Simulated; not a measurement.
# La2S6Yb2, PBE: a self-consistent calculation at fixed positions

Program: an electronic-structure code (development build), plane waves with its own PAW datasets. The cell is a known structure type with other elements put in, at an estimated volume. It was generated, and needn't be a real material.

## Input

Lengths are in Å, energies in eV and positions fractional. Keys for the starting density, mixing and convergence are left out.

```yaml
crystal:
  lattice:
    - [3.896636, 0.0, 0.0]
    - [1.948318, -6.28109, 0.0]
    - [0.0, 0.0, -9.528606]
  atoms:
    - { symbol: La, position: [0.74759, 0.50482, 0.75] }
    - { symbol: La, position: [0.25241, 0.49518, 0.25] }
    - { symbol: S, position: [0.0831, 0.8338, 0.75] }
    - { symbol: S, position: [0.9169, 0.1662, 0.25] }
    - { symbol: Yb, position: [0.0, 0.0, 0.0] }
    - { symbol: Yb, position: [0.0, 0.0, 0.5] }
    - { symbol: S, position: [0.35719, 0.28562, 0.9393] }
    - { symbol: S, position: [0.64281, 0.71438, 0.4393] }
    - { symbol: S, position: [0.64281, 0.71438, 0.0607] }
    - { symbol: S, position: [0.35719, 0.28562, 0.5607] }
kpoints:
  mp_grid: { grid: [5, 3, 2], shift: [0.0, 0.5, 0.0] }
magnetization:
  spin_polarized: false
scf:
  occupations: { method: fermi_dirac }
  lower_state_search: "off"
hamiltonian:
  pseudopotentials: { kind: paw }
  xc: pbe
basis:
  ecutwfc: 420
```

## Result

- Free energy: -45522.0523 eV per cell, -4552.2052 eV per atom (its zero depends on the PAW datasets)
- Energy extrapolated to zero smearing: -45521.8374 eV per cell
- Valence electrons: 106
- k-points at the start of the run: 16
- Spin: not polarised

Electrons near each atom are the smooth valence density's integral over a sphere (radii in Å: La 1.40, S 1.32, Yb 1.40). The spheres may overlap, only waves up to 11 Å⁻¹ are summed, and the values aren't ionic charges.

| Atom | Electrons |
|---|---|
| La 1 | 8.16 |
| La 2 | 8.16 |
| S 3 | 5.45 |
| S 4 | 5.45 |
| Yb 5 | 22.09 |
| Yb 6 | 22.09 |
| S 7 | 5.36 |
| S 8 | 5.36 |
| S 9 | 5.36 |
| S 10 | 5.36 |

Long-wave Fourier components of the smooth valence density, as its integral over the cell times exp(-iG·r), in electrons:

| h k l | d, Å | Re | Im |
|---|---|---|---|
| 0 1 0 | 6.281 | 26.9 | 0.00 |
| 0 1 1 | 5.244 | -1.81 | 0.00 |
| 0 1 -1 | 5.244 | 1.81 | 0.00 |
| 0 0 2 | 4.764 | 30.1 | 0.00 |
| 0 1 2 | 3.796 | 41.9 | 0.00 |
| 0 1 -2 | 3.796 | 41.9 | 0.00 |
| 1 0 0 | 3.722 | 33.5 | 0.00 |
| 1 1 0 | 3.722 | 33.5 | 0.00 |
| 1 0 1 | 3.467 | -2.66 | 0.00 |
| 1 0 -1 | 3.467 | 2.66 | 0.00 |
| 1 1 1 | 3.467 | 2.66 | 0.00 |
| 1 1 -1 | 3.467 | -2.66 | 0.00 |
| 0 2 0 | 3.140 | 29.0 | 0.00 |
| 0 2 1 | 2.983 | -5.83 | 0.00 |

This state isn't known to be the ground state.
